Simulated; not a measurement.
# Se4TiZr, a composed functional: a self-consistent calculation at fixed positions

Program: an electronic-structure code (development build), plane waves with its own PAW datasets. The cell is strained, with displaced atoms. It was generated, and needn't be a real material.

## Input

Lengths are in Å, energies in eV and positions fractional. Keys for the starting density, mixing and convergence are left out.

```yaml
crystal:
  lattice:
    - [5.718864, -0.04458, 0.024529]
    - [-0.026814, 3.685811, -0.011897]
    - [0.024932, -0.020104, 6.234513]
  atoms:
    - { symbol: Se, position: [0.266959, 0.967033, 0.285568] }
    - { symbol: Se, position: [0.696001, 0.955564, 0.67888] }
    - { symbol: Ti, position: [0.982241, 0.05303, 0.01039], spin: 1.0 }
    - { symbol: Se, position: [0.266851, 0.431673, 0.796183] }
    - { symbol: Se, position: [0.757362, 0.464171, 0.221545] }
    - { symbol: Zr, position: [0.02372, 0.520915, 0.481251] }
kpoints:
  mp_grid: { grid: [2, 3, 2], shift: [0, 0, 0] }
magnetization:
  spin_polarized: true
scf:
  occupations: { method: fermi_dirac }
hamiltonian:
  pseudopotentials: { kind: paw }
  xc:
    exchange: hjs_pbesol
    correlation: pbesol
    exx: { coeff: 0.3, omega: 0.171 }
basis:
  ecutwfc: 420
```

## Result

The hybrid ran on the mesh above. Its free energy and density were then corrected to a 3×5×3 mesh, by adding the change that a PBEsol run showed between the two meshes.

- Free energy: -28402.6459 eV per cell, -4733.7743 eV per atom (its zero depends on the PAW datasets)
- Valence electrons: 88
- k-points at the start of the run: 8
- Spin: collinear, with every site's spin moment under 0.01 μB

Electrons near each atom are the smooth valence density's integral over a sphere (radii in Å: Se 1.40, Ti 1.40, Zr 1.40). The spheres may overlap, only waves up to 11 Å⁻¹ are summed, and the values aren't ionic charges.

| Atom | Electrons |
|---|---|
| Se 1 | 15.26 |
| Se 2 | 15.00 |
| Ti 3 | 10.84 |
| Se 4 | 15.15 |
| Se 5 | 15.39 |
| Zr 6 | 10.35 |

Long-wave Fourier components of the smooth valence density, as its integral over the cell times exp(-iG·r), in electrons:

| h k l | d, Å | Re | Im |
|---|---|---|---|
| 0 0 1 | 6.234 | -2.20 | -3.18 |
| 1 0 0 | 5.718 | 12.3 | -0.92 |
| 1 0 1 | 4.231 | 4.17 | -7.69 |
| 1 0 -1 | 4.197 | 1.44 | 4.29 |
| 0 1 0 | 3.685 | 1.32 | -3.75 |
| 0 1 -1 | 3.181 | -0.28 | -7.24 |
| 0 1 1 | 3.164 | 2.54 | -6.68 |
| 1 -1 0 | 3.119 | -0.91 | 2.64 |
| 0 0 2 | 3.117 | -23.7 | -1.18 |
| 1 1 0 | 3.077 | -5.56 | -2.40 |
| 2 0 0 | 2.859 | -27.4 | -1.33 |
| 1 -1 1 | 2.801 | -23.9 | 12.0 |
| 1 -1 -1 | 2.779 | 50.4 | -9.34 |
| 1 1 -1 | 2.760 | 50.1 | 7.92 |

This state isn't known to be the ground state.
